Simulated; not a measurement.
# Si2Ru2Ho2, LDA with spin-orbit coupling: a self-consistent calculation at fixed positions

Program: an electronic-structure code (development build), plane waves with its own PAW datasets. The cell is a known structure type with other elements put in, then strained and with its atoms displaced. It was generated, and needn't be a real material.

## Input

Lengths are in Å, energies in eV and positions fractional. Keys for the starting density, mixing and convergence are left out.

```yaml
crystal:
  lattice:
    - [4.094202, -0.096465, 0.080752]
    - [-0.096465, 3.995223, -0.042643]
    - [0.129072, -0.068159, 6.358078]
  atoms:
    - { symbol: Si, position: [0.275533, 0.245943, 0.175049] }
    - { symbol: Si, position: [0.75218, 0.740377, 0.832291] }
    - { symbol: Ru, position: [0.773975, 0.259209, 0.000405], spin: 2, spin_axis: [0.99953, -0.02355, 0.01971] }
    - { symbol: Ru, position: [0.286974, 0.738126, 0.997391], spin: 2, spin_axis: [0.99953, -0.02355, 0.01971] }
    - { symbol: Ho, position: [0.263762, 0.254453, 0.679802], spin: 4, spin_axis: [0.99953, -0.02355, 0.01971] }
    - { symbol: Ho, position: [0.761959, 0.784421, 0.320149], spin: 4, spin_axis: [0.99953, -0.02355, 0.01971] }
kpoints:
  mp_grid: { grid: [5, 5, 3], shift: [0.5, 0.5, 0.5] }
magnetization:
  noncollinear: true
  spin_orbit: true
scf:
  occupations: { method: fermi_dirac, width: 0.0971 }
hamiltonian:
  pseudopotentials: { kind: paw_fr }
  xc: lda
basis:
  ecutwfc: 420
```

## Result

- Free energy: -34965.1745 eV per cell, -5827.5291 eV per atom (its zero depends on the PAW datasets)
- Energy extrapolated to zero smearing: -34964.9357 eV per cell
- Valence electrons: 82
- k-points at the start of the run: 75
- Spin: spinor wavefunctions
- Total spin moment of the cell: about (7.0, 0.8, -0.5) μB

Electrons near each atom are the smooth valence density's integral over a sphere (radii in Å: Si 1.40, Ru 1.40, Ho 1.40). The spheres may overlap, only waves up to 11 Å⁻¹ are summed, and the values aren't ionic charges. The spin moments are the program's own, under a smooth weight round each atom that overlaps its neighbours', so an atom can show some of a neighbour's spin and they needn't add up to the total.

| Atom | Electrons | Spin moment (x, y, z), μB |
|---|---|---|
| Si 1 | 4.25 | 0.01, 0.00, 0.00 |
| Si 2 | 4.47 | 0.01, 0.00, 0.00 |
| Ru 3 | 15.91 | 0.04, 0.01, 0.00 |
| Ru 4 | 15.94 | 0.04, 0.01, 0.00 |
| Ho 5 | 19.06 | 3.31, 0.33, -0.52 |
| Ho 6 | 19.05 | 3.34, 0.41, 0.04 |

Long-wave Fourier components of the smooth valence density, as its integral over the cell times exp(-iG·r), in electrons:

| h k l | d, Å | Re | Im |
|---|---|---|---|
| 0 0 1 | 6.353 | 15.5 | 0.13 |
| 1 0 0 | 4.088 | -1.47 | 0.23 |
| 0 1 0 | 3.991 | 1.31 | -0.39 |
| 1 0 1 | 3.501 | 23.3 | -1.72 |
| 0 1 -1 | 3.410 | -26.0 | 3.58 |
| 1 0 -1 | 3.378 | -24.8 | 2.20 |
| 0 1 1 | 3.350 | 20.6 | -3.14 |
| 0 0 2 | 3.177 | 0.91 | 0.36 |
| 1 -1 0 | 2.926 | 9.98 | 4.59 |
| 1 1 0 | 2.791 | -9.03 | 1.89 |
| 1 -1 1 | 2.702 | -24.8 | 2.94 |
| 1 -1 -1 | 2.615 | -28.2 | 2.90 |
| 1 1 1 | 2.567 | 27.6 | -5.31 |
| 1 0 2 | 2.558 | -19.6 | 1.66 |

This state isn't known to be the ground state. An open f shell has many self-consistent states, and a run often ends in a higher one.
